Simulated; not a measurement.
# Ga2N2, a composed functional: a self-consistent calculation at fixed positions

Program: an electronic-structure code (development build), plane waves with its own PAW datasets. The cell is a crystal's, with a point defect. It was generated, and needn't be a real material.

## Input

Lengths are in Å, energies in eV and positions fractional. Keys for the starting density, mixing and convergence are left out.

```yaml
crystal:
  lattice:
    - [1.621298, 2.735293, -0.045633]
    - [-1.653414, 2.753835, -0.015246]
    - [-0.049365, -0.0571, 5.204837]
  atoms:
    - { symbol: Ga, position: [0.349389, 0.315125, 0.989037] }
    - { symbol: "N", position: [0.699307, 0.603754, 0.471884] }
    - { symbol: Ga, position: [0.313933, 0.383918, 0.399946] }
    - { symbol: "N", position: [0.692192, 0.62093, 0.883406] }
kpoints:
  mp_grid: { grid: [6, 6, 4], shift: [0.5, 0.0, 0.5] }
magnetization:
  spin_polarized: false
scf:
  occupations: { method: gaussian, width: 0.0178 }
  lower_state_search: "off"
hamiltonian:
  pseudopotentials: { kind: paw }
  xc:
    exchange: { pbe: { weight: 1.0, kappa: 1.205, mu: 0.242 } }
    correlation: pbe
basis:
  ecutwfc: 420
```

## Result

- Free energy: -8365.1227 eV per cell, -2091.2807 eV per atom (its zero depends on the PAW datasets)
- Energy extrapolated to zero smearing: -8365.1227 eV per cell
- Valence electrons: 36
- k-points at the start of the run: 72
- Spin: not polarised

Electrons near each atom are the smooth valence density's integral over a sphere (radii in Å: Ga 1.40, N 1.02). The spheres may overlap, only waves up to 11 Å⁻¹ are summed, and the values aren't ionic charges.

| Atom | Electrons |
|---|---|
| Ga 1 | 13.04 |
| N 2 | 5.03 |
| Ga 3 | 13.47 |
| N 4 | 4.84 |

Long-wave Fourier components of the smooth valence density, as its integral over the cell times exp(-iG·r), in electrons:

| h k l | d, Å | Re | Im |
|---|---|---|---|
| 0 0 1 | 5.203 | 1.09 | -3.70 |
| 0 1 0 | 2.826 | -15.0 | -9.71 |
| 1 0 0 | 2.797 | -10.7 | -8.99 |
| 1 1 0 | 2.744 | -9.49 | 9.65 |
| 0 0 2 | 2.602 | 13.9 | 13.1 |
| 1 0 -1 | 2.493 | 3.25 | -2.40 |
| 0 1 1 | 2.489 | -1.44 | -0.88 |
| 0 1 -1 | 2.479 | 6.08 | -5.78 |
| 1 1 -1 | 2.450 | -7.26 | 0.71 |
| 1 0 1 | 2.436 | -7.26 | -0.14 |
| 1 1 1 | 2.405 | 3.32 | 2.24 |
| 1 0 -2 | 1.932 | -9.54 | -1.40 |
| 0 1 2 | 1.919 | -2.46 | -13.3 |
| 0 1 -2 | 1.909 | -9.13 | 0.84 |

This state isn't known to be the ground state.
